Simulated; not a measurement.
# Si2URu2, PBE: a self-consistent calculation at fixed positions

Program: an electronic-structure code (development build), plane waves with its own PAW datasets. The cell matches entry 1539916 of the Crystallography Open Database, at 1.033 times its volume per atom.

## Input

Lengths are in Å, energies in eV and positions fractional. Keys for the starting density, mixing and convergence are left out.

```yaml
crystal:
  lattice:
    - [-2.0872839, 2.0872839, 4.85179793]
    - [2.0872839, -2.0872839, 4.85179793]
    - [2.0872839, 2.0872839, -4.85179793]
  atoms:
    - { symbol: Si, position: [0.371, 0.371, 0.0] }
    - { symbol: Si, position: [0.629, 0.629, 0.0] }
    - { symbol: U, position: [0.0, 0.0, 0.0] }
    - { symbol: Ru, position: [0.75, 0.25, 0.5] }
    - { symbol: Ru, position: [0.25, 0.75, 0.5] }
kpoints:
  mp_grid: { grid: [5, 5, 6], shift: [0.5, 0.5, 0.5] }
magnetization:
  spin_polarized: true
scf:
  occupations: { method: fermi_dirac }
hamiltonian:
  pseudopotentials: { kind: paw }
  xc: pbe
basis:
  ecutwfc: 420
```

## Result

- Free energy: -27122.9010 eV per cell, -5424.5802 eV per atom (its zero depends on the PAW datasets)
- Energy extrapolated to zero smearing: -27122.8108 eV per cell
- Valence electrons: 54
- k-points at the start of the run: 45
- Spin: collinear
- Total spin moment of the cell: about 1.9 μB

Electrons near each atom are the smooth valence density's integral over a sphere (radii in Å: Si 1.40, U 1.40, Ru 1.40). The spheres may overlap, only waves up to 11 Å⁻¹ are summed, and the values aren't ionic charges. The spin moments are the program's own, from other spheres that don't overlap.

| Atom | Electrons | Spin moment, μB |
|---|---|---|
| Si 1 | 3.95 | -0.01 |
| Si 2 | 3.95 | -0.01 |
| U 3 | 10.79 | 1.92 |
| Ru 4 | 15.46 | -0.11 |
| Ru 5 | 15.46 | -0.11 |

Long-wave Fourier components of the smooth valence density, as the integral over the cell of the density times exp(-iG·r), in electrons:

| h k l | d, Å | Re | Im |
|---|---|---|---|
| 1 1 -1 | 4.852 | -16.9 | 0.00 |
| 0 1 0 | 3.835 | 5.07 | 0.00 |
| 0 1 -1 | 3.835 | 5.07 | 0.00 |
| 1 0 0 | 3.835 | 5.07 | 0.00 |
| 1 0 -1 | 3.835 | 5.07 | 0.00 |
| 0 0 1 | 2.952 | -11.8 | 0.00 |
| 1 -1 0 | 2.952 | -11.8 | 0.00 |
| 2 1 -2 | 2.557 | 4.94 | 0.00 |
| 1 2 -2 | 2.557 | 4.94 | 0.00 |
| 1 2 -1 | 2.557 | 4.94 | 0.00 |
| 2 1 -1 | 2.557 | 4.94 | 0.00 |
| 0 2 -1 | 2.522 | 19.8 | 0.00 |
| 1 1 0 | 2.522 | 19.8 | 0.00 |
| 1 1 -2 | 2.522 | 19.8 | 0.00 |

This state isn't known to be the ground state. An open f shell has many self-consistent states, and a run often ends in a higher one.
